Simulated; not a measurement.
# O8Se2Cd2, PBE with spin-orbit coupling: a self-consistent calculation at fixed positions

Program: an electronic-structure code (development build), plane waves with its own PAW datasets. The cell is a known structure type with other elements put in, then strained and with its atoms displaced. It was generated, and needn't be a real material.

## Input

Lengths are in Å, energies in eV and positions fractional. Keys for the starting density, mixing and convergence are left out.

```yaml
crystal:
  lattice:
    - [4.86275, 0.052081, -0.071854]
    - [0.052313, 4.988396, -0.00474]
    - [-0.100295, -0.006587, 6.819182]
  atoms:
    - { symbol: O, position: [0.370273, 0.665031, 0.004097] }
    - { symbol: O, position: [0.644968, 0.170869, 0.50112] }
    - { symbol: Se, position: [0.665622, 0.737437, 0.994631] }
    - { symbol: Se, position: [0.349606, 0.209189, 0.496024] }
    - { symbol: O, position: [0.689011, 0.043681, 0.003652] }
    - { symbol: O, position: [0.310366, 0.533618, 0.499785] }
    - { symbol: Cd, position: [0.121548, 0.240011, 0.997082] }
    - { symbol: Cd, position: [0.860244, 0.76077, 0.496545] }
    - { symbol: O, position: [0.80282, 0.610212, 0.181824] }
    - { symbol: O, position: [0.82022, 0.593134, 0.820413] }
    - { symbol: O, position: [0.177207, 0.117864, 0.680025] }
    - { symbol: O, position: [0.204281, 0.106386, 0.302079] }
kpoints:
  mp_grid: { grid: [4, 4, 3], shift: [0.5, 0.0, 0.5] }
magnetization:
  noncollinear: true
  spin_orbit: true
scf:
  occupations: { method: fermi_dirac }
hamiltonian:
  pseudopotentials: { kind: paw_fr }
  xc: pbe
basis:
  ecutwfc: 420
```

## Result

- Free energy: -31978.5271 eV per cell, -2664.8773 eV per atom (its zero depends on the PAW datasets)
- Energy extrapolated to zero smearing: -31978.5271 eV per cell
- Valence electrons: 120
- k-points at the start of the run: 24
- Spin: spinor wavefunctions, with every site's spin moment under 0.01 μB

Electrons near each atom are the smooth valence density's integral over a sphere (radii in Å: O 0.95, Se 1.40, Cd 1.40). The spheres may overlap, only waves up to 11 Å⁻¹ are summed, and the values aren't ionic charges.

| Atom | Electrons |
|---|---|
| O 1 | 6.04 |
| O 2 | 6.15 |
| Se 3 | 20.27 |
| Se 4 | 19.94 |
| O 5 | 5.96 |
| O 6 | 5.82 |
| Cd 7 | 18.45 |
| Cd 8 | 18.43 |
| O 9 | 5.96 |
| O 10 | 5.88 |
| O 11 | 5.87 |
| O 12 | 5.92 |

Long-wave Fourier components of the smooth valence density, as the integral over the cell of the density times exp(-iG·r), in electrons:

| h k l | d, Å | Re | Im |
|---|---|---|---|
| 0 0 1 | 6.817 | 0.56 | -0.49 |
| 0 1 0 | 4.987 | 3.66 | -0.53 |
| 1 0 0 | 4.860 | 5.35 | 2.21 |
| 0 1 -1 | 4.028 | -6.19 | 5.25 |
| 0 1 1 | 4.022 | -4.99 | 3.65 |
| 1 0 -1 | 4.014 | 2.48 | 5.75 |
| 1 0 1 | 3.904 | 1.62 | 8.10 |
| 1 1 0 | 3.518 | -42.7 | -5.43 |
| 1 -1 0 | 3.445 | 42.4 | -3.80 |
| 0 0 2 | 3.409 | 57.4 | 1.24 |
| 1 1 -1 | 3.155 | -1.04 | -33.9 |
| 1 -1 -1 | 3.099 | 0.62 | 32.7 |
| 1 1 1 | 3.098 | 0.30 | -32.7 |
| 1 -1 1 | 3.050 | -1.94 | 31.6 |

This state isn't known to be the ground state.
